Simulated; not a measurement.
# F6KPd, PBE +U with spin-orbit coupling: a self-consistent calculation at fixed positions

Program: an electronic-structure code (development build), plane waves with its own PAW datasets. The cell is a known structure type with other elements put in, at an estimated volume. It was generated, and needn't be a real material.

## Input

Lengths are in Å, energies in eV and positions fractional. Keys for the starting density, mixing and convergence are left out.

```yaml
crystal:
  lattice:
    - [2.643963, 4.579471, 0.0]
    - [-2.643963, 4.579471, 0.0]
    - [0.0, -3.05298, 4.771163]
  atoms:
    - { symbol: F, position: [0.244, 0.624, 0.775] }
    - { symbol: F, position: [0.907, 0.244, 0.775] }
    - { symbol: F, position: [0.624, 0.907, 0.775] }
    - { symbol: F, position: [0.756, 0.376, 0.225] }
    - { symbol: F, position: [0.093, 0.756, 0.225] }
    - { symbol: F, position: [0.376, 0.093, 0.225] }
    - { symbol: K, position: [0.5, 0.5, 0.5] }
    - { symbol: Pd, position: [0.0, 0.0, 0.0], spin: 1, spin_axis: [0.0, -0.53898, 0.84232] }
kpoints:
  mp_grid: { grid: [4, 4, 4], shift: [0.0, 0.0, 0.5] }
magnetization:
  noncollinear: true
  spin_orbit: true
scf:
  occupations: { method: fermi_dirac }
hamiltonian:
  pseudopotentials: { kind: paw_fr }
  xc: pbe
  hubbard:
    projectors: all-electron-ortho-atomic
    sites: [{ species: Pd, l: d, u_eff: 3.81 }]
basis:
  ecutwfc: 420
```

## Result

- Free energy: -13354.6170 eV per cell, -1669.3271 eV per atom (its zero depends on the PAW datasets)
- Energy extrapolated to zero smearing: -13354.5102 eV per cell
- Valence electrons: 69
- k-points at the start of the run: 32
- Spin: spinor wavefunctions
- Total spin moment of the cell: about (-0.1, 0.0, 0.6) μB

Electrons near each atom are the smooth valence density's integral over a sphere (radii in Å: F 0.96, K 1.40, Pd 1.40). The spheres may overlap, only waves up to 11 Å⁻¹ are summed, and the values aren't ionic charges. The spin moments are the program's own, under a smooth weight round each atom that overlaps its neighbours', so an atom can show some of a neighbour's spin and they needn't add up to the total.

| Atom | Electrons | Spin moment (x, y, z), μB |
|---|---|---|
| F 1 | 6.62 | -0.02, 0.00, 0.07 |
| F 2 | 6.62 | 0.00, -0.01, 0.07 |
| F 3 | 6.62 | -0.01, 0.01, 0.07 |
| F 4 | 6.62 | -0.02, 0.00, 0.07 |
| F 5 | 6.62 | 0.00, -0.01, 0.07 |
| F 6 | 6.62 | -0.01, 0.01, 0.07 |
| K 7 | 8.30 | 0.00, 0.00, 0.01 |
| Pd 8 | 17.69 | -0.02, 0.00, 0.13 |

Eigenvalues of the Hubbard occupation matrices (spin and orbital together):

- Pd 8 4d: 0.54 0.54 0.54 0.54 0.89 0.94 0.96 0.97 0.98 0.98

Long-wave Fourier components of the smooth valence density, as its integral over the cell times exp(-iG·r), in electrons:

| h k l | d, Å | Re | Im |
|---|---|---|---|
| 0 0 1 | 4.771 | 13.6 | 0.00 |
| 0 1 0 | 4.362 | 9.35 | 0.00 |
| 1 0 0 | 4.362 | 9.35 | 0.00 |
| 1 1 -1 | 4.362 | 9.35 | 0.00 |
| 0 1 -1 | 3.857 | 22.6 | 0.00 |
| 1 0 -1 | 3.857 | 22.6 | 0.00 |
| 1 1 0 | 3.857 | 22.6 | 0.00 |
| 0 1 1 | 2.820 | 13.1 | 0.00 |
| 1 0 1 | 2.820 | 13.1 | 0.00 |
| 1 1 -2 | 2.820 | 13.1 | 0.00 |
| 1 -1 0 | 2.644 | 0.09 | 0.00 |
| 1 2 -1 | 2.644 | 0.09 | 0.00 |
| 2 1 -1 | 2.644 | 0.09 | 0.00 |
| 0 1 -2 | 2.427 | 4.56 | 0.00 |

This state isn't known to be the ground state.
